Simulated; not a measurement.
# F6AgGe, a composed functional: a self-consistent calculation at fixed positions

Program: an electronic-structure code (development build), plane waves with its own PAW datasets. The cell is a known structure type with other elements put in, at an estimated volume, with no exact symmetry. It was generated, and needn't be a real material.

## Input

Lengths are in Å, energies in eV and positions fractional. Keys for the starting density, mixing and convergence are left out.

```yaml
crystal:
  lattice:
    - [5.00771243, 0.0711806, -0.11001063]
    - [-2.37068227, 4.37672852, 0.11868882]
    - [-0.07528165, -2.56017407, 4.88532861]
  atoms:
    - { symbol: F, position: [0.273454, 0.87862, 0.770294] }
    - { symbol: F, position: [0.741054, 0.09922, 0.221721] }
    - { symbol: F, position: [0.555828, 0.420571, 0.734414] }
    - { symbol: F, position: [0.400519, 0.533167, 0.225214] }
    - { symbol: F, position: [0.845384, 0.117477, 0.716126] }
    - { symbol: F, position: [0.154889, 0.895283, 0.285399] }
    - { symbol: Ag, position: [0.998093, 0.993129, 0.013479] }
    - { symbol: Ge, position: [0.448793, 0.018723, 0.520073] }
kpoints:
  mp_grid: { grid: [4, 5, 4], shift: [0.0, 0.5, 0.5] }
magnetization:
  spin_polarized: false
scf:
  occupations: { method: fermi_dirac, width: 0.1328 }
  lower_state_search: "off"
hamiltonian:
  pseudopotentials: { kind: paw }
  xc:
    exchange: { pbe: { weight: 1.0, kappa: 1.105, mu: 0.1831 } }
    correlation: pbesol
basis:
  ecutwfc: 420
```

## Result

- Free energy: -16699.2691 eV per cell, -2087.4086 eV per atom (its zero depends on the PAW datasets)
- Energy extrapolated to zero smearing: -16699.1772 eV per cell
- Valence electrons: 75
- k-points at the start of the run: 40
- Spin: not polarised

Electrons near each atom are the smooth valence density's integral over a sphere (radii in Å: F 0.96, Ag 1.40, Ge 1.40). The spheres may overlap, only waves up to 11 Å⁻¹ are summed, and the values aren't ionic charges.

| Atom | Electrons |
|---|---|
| F 1 | 6.72 |
| F 2 | 6.70 |
| F 3 | 6.79 |
| F 4 | 6.62 |
| F 5 | 6.67 |
| F 6 | 6.89 |
| Ag 7 | 18.29 |
| Ge 8 | 14.88 |

Long-wave Fourier components of the smooth valence density, as its integral over the cell times exp(-iG·r), in electrons:

| h k l | d, Å | Re | Im |
|---|---|---|---|
| 0 0 1 | 4.921 | 3.99 | 0.18 |
| 1 0 0 | 4.280 | -0.54 | -4.67 |
| 1 -1 0 | 4.168 | 3.39 | -4.00 |
| 0 1 -1 | 4.107 | -1.24 | 2.37 |
| 0 1 0 | 3.938 | 32.3 | -2.04 |
| 1 0 -1 | 3.757 | 25.1 | 6.74 |
| 1 -1 1 | 3.594 | 28.2 | 1.55 |
| 1 -1 -1 | 2.883 | 14.3 | 8.33 |
| 1 0 1 | 2.875 | 16.4 | -0.61 |
| 0 1 -2 | 2.705 | 19.7 | 2.66 |
| 1 1 -1 | 2.579 | 11.5 | 4.23 |
| 0 1 1 | 2.562 | 5.25 | 1.81 |
| 2 -1 0 | 2.502 | 0.20 | 6.04 |
| 1 -2 1 | 2.478 | 3.53 | 1.82 |

This state isn't known to be the ground state.
